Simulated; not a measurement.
# S2Si2U2, PBE: a self-consistent calculation at fixed positions

Program: an electronic-structure code (development build), plane waves with its own PAW datasets. The cell matches entry 1537525 of the Crystallography Open Database, at 1.007 times its volume per atom.

## Input

Lengths are in Å, energies in eV and positions fractional. Keys for the starting density, mixing and convergence are left out.

```yaml
crystal:
  lattice:
    - [3.775564, 0.0, 0.0]
    - [0.0, 3.775564, 0.0]
    - [0.0, 0.0, 8.303836]
  atoms:
    - { symbol: S, position: [0.0, 0.0, 0.0] }
    - { symbol: S, position: [0.5, 0.5, 0.0] }
    - { symbol: Si, position: [0.0, 0.5, 0.635] }
    - { symbol: Si, position: [0.5, 0.0, 0.365] }
    - { symbol: U, position: [0.0, 0.5, 0.284] }
    - { symbol: U, position: [0.5, 0.0, 0.716] }
kpoints:
  mp_grid: { grid: [5, 5, 2], shift: [0.0, 0.0, 0.0] }
magnetization:
  spin_polarized: false
scf:
  occupations: { method: fermi_dirac }
  lower_state_search: "off"
hamiltonian:
  pseudopotentials: { kind: paw }
  xc: pbe
basis:
  ecutwfc: 420
```

## Result

- Free energy: -31257.6958 eV per cell, -5209.6160 eV per atom (its zero depends on the PAW datasets)
- Energy extrapolated to zero smearing: -31257.5170 eV per cell
- Valence electrons: 48
- k-points at the start of the run: 12
- Spin: not polarised

Electrons near each atom are the smooth valence density's integral over a sphere (radii in Å: S 1.32, Si 1.40, U 1.40). The spheres may overlap, only waves up to 11 Å⁻¹ are summed, and the values aren't ionic charges.

| Atom | Electrons |
|---|---|
| S 1 | 5.23 |
| S 2 | 5.23 |
| Si 3 | 3.57 |
| Si 4 | 3.57 |
| U 5 | 10.96 |
| U 6 | 10.96 |

Long-wave Fourier components of the smooth valence density, as the integral over the cell of the density times exp(-iG·r), in electrons:

| h k l | d, Å | Re | Im |
|---|---|---|---|
| 0 0 1 | 8.304 | 0.97 | 0.00 |
| 0 0 2 | 4.152 | -7.93 | 0.00 |
| 0 1 1 | 3.437 | 0.00 | 10.6 |
| 0 1 -1 | 3.437 | 0.00 | -10.6 |
| 1 0 1 | 3.437 | 0.00 | -10.6 |
| 1 0 -1 | 3.437 | 0.00 | 10.6 |
| 0 1 2 | 2.793 | 0.00 | -2.21 |
| 0 1 -2 | 2.793 | 0.00 | 2.21 |
| 1 0 2 | 2.793 | 0.00 | 2.21 |
| 1 0 -2 | 2.793 | 0.00 | -2.21 |
| 0 0 3 | 2.768 | 11.7 | 0.00 |
| 1 1 0 | 2.670 | -5.87 | 0.00 |
| 1 -1 0 | 2.670 | -5.87 | 0.00 |
| 1 1 1 | 2.542 | 5.98 | 0.00 |

This state isn't known to be the ground state.
